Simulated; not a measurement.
# Mn11Lu2F6Pt, PBE: a self-consistent calculation at fixed positions

Program: an electronic-structure code (development build), plane waves with its own PAW datasets. The cell is a stack of two films. It was generated, and needn't be a real material.

## Input

Lengths are in Å, energies in eV and positions fractional. Keys for the starting density, mixing and convergence are left out.

```yaml
crystal:
  lattice:
    - [5.316362, 0.010012, -0.020804]
    - [-2.66685, -4.523859, 0.018697]
    - [-0.05785, -0.026632, 14.718783]
  atoms:
    - { symbol: Mn, position: [0.961887, 0.772435, 0.179364] }
    - { symbol: Mn, position: [0.698696, 0.132064, 0.478296] }
    - { symbol: Mn, position: [0.235094, 0.696645, 0.378615] }
    - { symbol: Mn, position: [0.497283, 0.783838, 0.054278] }
    - { symbol: Mn, position: [0.662754, 0.637063, 0.384001] }
    - { symbol: Mn, position: [0.53063, 0.338236, 0.057703] }
    - { symbol: Mn, position: [0.19178, 0.155493, 0.366184] }
    - { symbol: Mn, position: [0.014189, 0.264325, 0.065753] }
    - { symbol: Mn, position: [0.36117, 0.491104, 0.502213] }
    - { symbol: Mn, position: [0.342844, 0.479439, 0.202185] }
    - { symbol: Lu, position: [0.995135, 0.776414, 0.557765] }
    - { symbol: Lu, position: [0.701922, 0.170451, 0.243622] }
    - { symbol: F, position: [0.195305, 0.471907, 0.779891] }
    - { symbol: F, position: [0.398263, 0.038206, 0.756704] }
    - { symbol: F, position: [0.801563, 0.876054, 0.773843] }
    - { symbol: F, position: [0.143288, 0.864461, 0.95266] }
    - { symbol: F, position: [0.955736, 0.226251, 0.92274] }
    - { symbol: F, position: [0.503178, 0.397111, 0.921522] }
    - { symbol: Pt, position: [0.195673, 0.127959, 0.855081] }
    - { symbol: Mn, position: [0.510763, 0.775985, 0.688067] }
kpoints:
  mp_grid: { grid: [4, 4, 2], shift: [0.0, 0.0, 0.0] }
magnetization:
  spin_polarized: false
scf:
  occupations: { method: fermi_dirac }
  lower_state_search: "off"
hamiltonian:
  pseudopotentials: { kind: paw }
  xc: pbe
basis:
  ecutwfc: 420
```

## Result

- Free energy: -89703.1292 eV per cell, -4485.1565 eV per atom (its zero depends on the PAW datasets)
- Energy extrapolated to zero smearing: -89702.3775 eV per cell
- Valence electrons: 275
- k-points at the start of the run: 20
- Spin: not polarised

Electrons near each atom are the smooth valence density's integral over a sphere (radii in Å: Mn 1.40, Lu 1.40, F 0.96, Pt 1.40). The spheres may overlap, only waves up to 11 Å⁻¹ are summed, and the values aren't ionic charges.

| Atom | Electrons |
|---|---|
| Mn 1 | 13.95 |
| Mn 2 | 13.97 |
| Mn 3 | 14.42 |
| Mn 4 | 14.17 |
| Mn 5 | 14.52 |
| Mn 6 | 14.35 |
| Mn 7 | 14.34 |
| Mn 8 | 14.32 |
| Mn 9 | 14.51 |
| Mn 10 | 14.29 |
| Lu 11 | 22.71 |
| Lu 12 | 22.79 |
| F 13 | 6.64 |
| F 14 | 6.70 |
| F 15 | 6.70 |
| F 16 | 6.69 |
| F 17 | 6.73 |
| F 18 | 6.80 |
| Pt 19 | 17.61 |
| Mn 20 | 14.38 |

Long-wave Fourier components of the smooth valence density, as its integral over the cell times exp(-iG·r), in electrons:

| h k l | d, Å | Re | Im |
|---|---|---|---|
| 0 0 1 | 14.718 | -4.23 | -35.4 |
| 0 0 2 | 7.359 | 12.4 | 6.88 |
| 0 0 3 | 4.906 | -20.1 | -15.3 |
| 1 -1 0 | 4.590 | 22.9 | 14.3 |
| 1 0 0 | 4.575 | -10.6 | -16.4 |
| 0 1 0 | 4.519 | 4.13 | 1.93 |
| 1 -1 -1 | 4.393 | 3.03 | -7.44 |
| 1 0 -1 | 4.375 | -20.8 | -10.9 |
| 1 -1 1 | 4.371 | 10.2 | 17.5 |
| 1 0 1 | 4.362 | 14.2 | -0.25 |
| 0 1 1 | 4.324 | -13.1 | -19.5 |
| 0 1 -1 | 4.315 | 19.7 | -55.8 |
| 1 -1 -2 | 3.910 | 3.86 | -24.8 |
| 1 0 -2 | 3.894 | -15.1 | -7.00 |

This state isn't known to be the ground state.
